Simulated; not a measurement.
# PdLi2Pb, r2SCAN: a self-consistent calculation at fixed positions

Program: an electronic-structure code (development build), plane waves with its own PAW datasets. The cell is a known structure type with other elements put in, at an estimated volume. It was generated, and needn't be a real material.

## Input

Lengths are in Å, energies in eV and positions fractional. Keys for the starting density, mixing and convergence are left out.

```yaml
crystal:
  lattice:
    - [0.0, 3.2778, 3.2778]
    - [3.2778, 0.0, 3.2778]
    - [3.2778, 3.2778, 0.0]
  atoms:
    - { symbol: Pd, position: [0.75, 0.75, 0.75] }
    - { symbol: Li, position: [0.25, 0.25, 0.25] }
    - { symbol: Pb, position: [0.0, 0.0, 0.0] }
    - { symbol: Li, position: [0.5, 0.5, 0.5] }
kpoints:
  mp_grid: { grid: [5, 5, 5], shift: [0.0, 0.0, 0.0] }
magnetization:
  spin_polarized: false
scf:
  occupations: { method: gaussian, width: 0.0564 }
  lower_state_search: "off"
hamiltonian:
  pseudopotentials: { kind: paw }
  xc: r2scan
basis:
  ecutwfc: 500
```

## Result

- Free energy: -19318.6617 eV per cell, -4829.6654 eV per atom (its zero depends on the PAW datasets)
- Energy extrapolated to zero smearing: -19318.6568 eV per cell
- Valence electrons: 38
- k-points at the start of the run: 10
- Spin: not polarised

Electrons near each atom are the smooth valence density's integral over a sphere (radii in Å: Pd 1.40, Li 1.40, Pb 1.40). The spheres may overlap, only waves up to 11 Å⁻¹ are summed, and the values aren't ionic charges.

| Atom | Electrons |
|---|---|
| Pd 1 | 17.27 |
| Li 2 | 2.70 |
| Pb 3 | 12.13 |
| Li 4 | 2.65 |

Long-wave Fourier components of the smooth valence density, as the integral over the cell of the density times exp(-iG·r), in electrons:

| h k l | d, Å | Re | Im |
|---|---|---|---|
| 1 1 1 | 3.785 | 7.13 | -11.6 |
| 0 0 1 | 3.785 | 7.13 | 11.6 |
| 0 1 0 | 3.785 | 7.13 | 11.6 |
| 1 0 0 | 3.785 | 7.13 | 11.6 |
| 0 1 1 | 3.278 | -4.29 | 0.00 |
| 1 0 1 | 3.278 | -4.29 | 0.00 |
| 1 1 0 | 3.278 | -4.29 | 0.00 |
| 0 1 -1 | 2.318 | 17.6 | 0.00 |
| 1 0 -1 | 2.318 | 17.6 | 0.00 |
| 1 1 2 | 2.318 | 17.6 | 0.00 |
| 1 2 1 | 2.318 | 17.6 | 0.00 |
| 1 -1 0 | 2.318 | 17.6 | 0.00 |
| 2 1 1 | 2.318 | 17.6 | 0.00 |
| 0 1 2 | 1.977 | 2.68 | -5.78 |

This state isn't known to be the ground state.
